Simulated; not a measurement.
# SeB2Co3, r2SCAN: a self-consistent calculation at fixed positions

Program: an electronic-structure code (development build), plane waves with its own PAW datasets. The cell is a known structure type with other elements put in, then strained and with its atoms displaced. It was generated, and needn't be a real material.

## Input

Lengths are in Å, energies in eV and positions fractional. Keys for the starting density, mixing and convergence are left out.

```yaml
crystal:
  lattice:
    - [4.906765, 0.038877, 0.004235]
    - [-2.419714, 4.238086, -0.061891]
    - [0.002525, -0.041156, 2.86426]
  atoms:
    - { symbol: Se, position: [0.008783, 0.980986, 0.94061] }
    - { symbol: B, position: [0.333682, 0.67333, 0.956153] }
    - { symbol: B, position: [0.657622, 0.302022, 0.01011] }
    - { symbol: Co, position: [0.521359, 0.98906, 0.507096] }
    - { symbol: Co, position: [0.51385, 0.511486, 0.50922] }
    - { symbol: Co, position: [0.988483, 0.510766, 0.493609] }
kpoints:
  mp_grid: { grid: [4, 4, 6], shift: [0.5, 0.5, 0.5] }
magnetization:
  spin_polarized: false
scf:
  occupations: { method: fermi_dirac, width: 0.0106 }
  lower_state_search: "off"
hamiltonian:
  pseudopotentials: { kind: paw }
  xc: r2scan
basis:
  ecutwfc: 500
```

## Result

- Free energy: -21183.0240 eV per cell, -3530.5040 eV per atom (its zero depends on the PAW datasets)
- Energy extrapolated to zero smearing: -21183.0228 eV per cell
- Valence electrons: 73
- k-points at the start of the run: 48
- Spin: not polarised

Electrons near each atom are the smooth valence density's integral over a sphere (radii in Å: Se 1.40, B 1.15, Co 1.39). The spheres may overlap, only waves up to 11 Å⁻¹ are summed, and the values aren't ionic charges.

| Atom | Electrons |
|---|---|
| Se 1 | 14.87 |
| B 2 | 3.32 |
| B 3 | 3.27 |
| Co 4 | 17.74 |
| Co 5 | 17.51 |
| Co 6 | 17.52 |

Long-wave Fourier components of the smooth valence density, as its integral over the cell times exp(-iG·r), in electrons:

| h k l | d, Å | Re | Im |
|---|---|---|---|
| 1 0 0 | 4.280 | -3.66 | 3.49 |
| 0 1 0 | 4.256 | -3.29 | 4.42 |
| 1 -1 0 | 4.222 | -3.73 | -1.41 |
| 0 0 1 | 2.863 | -24.7 | 4.90 |
| 1 1 0 | 2.473 | -0.15 | -0.32 |
| 2 -1 0 | 2.453 | -0.52 | -7.14 |
| 1 -2 0 | 2.439 | -0.29 | 1.72 |
| 0 1 -1 | 2.408 | 19.6 | -4.90 |
| 1 0 -1 | 2.394 | 18.1 | -5.34 |
| 1 -1 1 | 2.387 | 18.2 | 1.81 |
| 1 0 1 | 2.366 | 18.7 | -2.04 |
| 1 -1 -1 | 2.353 | 17.7 | -5.66 |
| 0 1 1 | 2.345 | 17.8 | 2.08 |
| 2 0 0 | 2.140 | 37.5 | -3.91 |

This state isn't known to be the ground state.
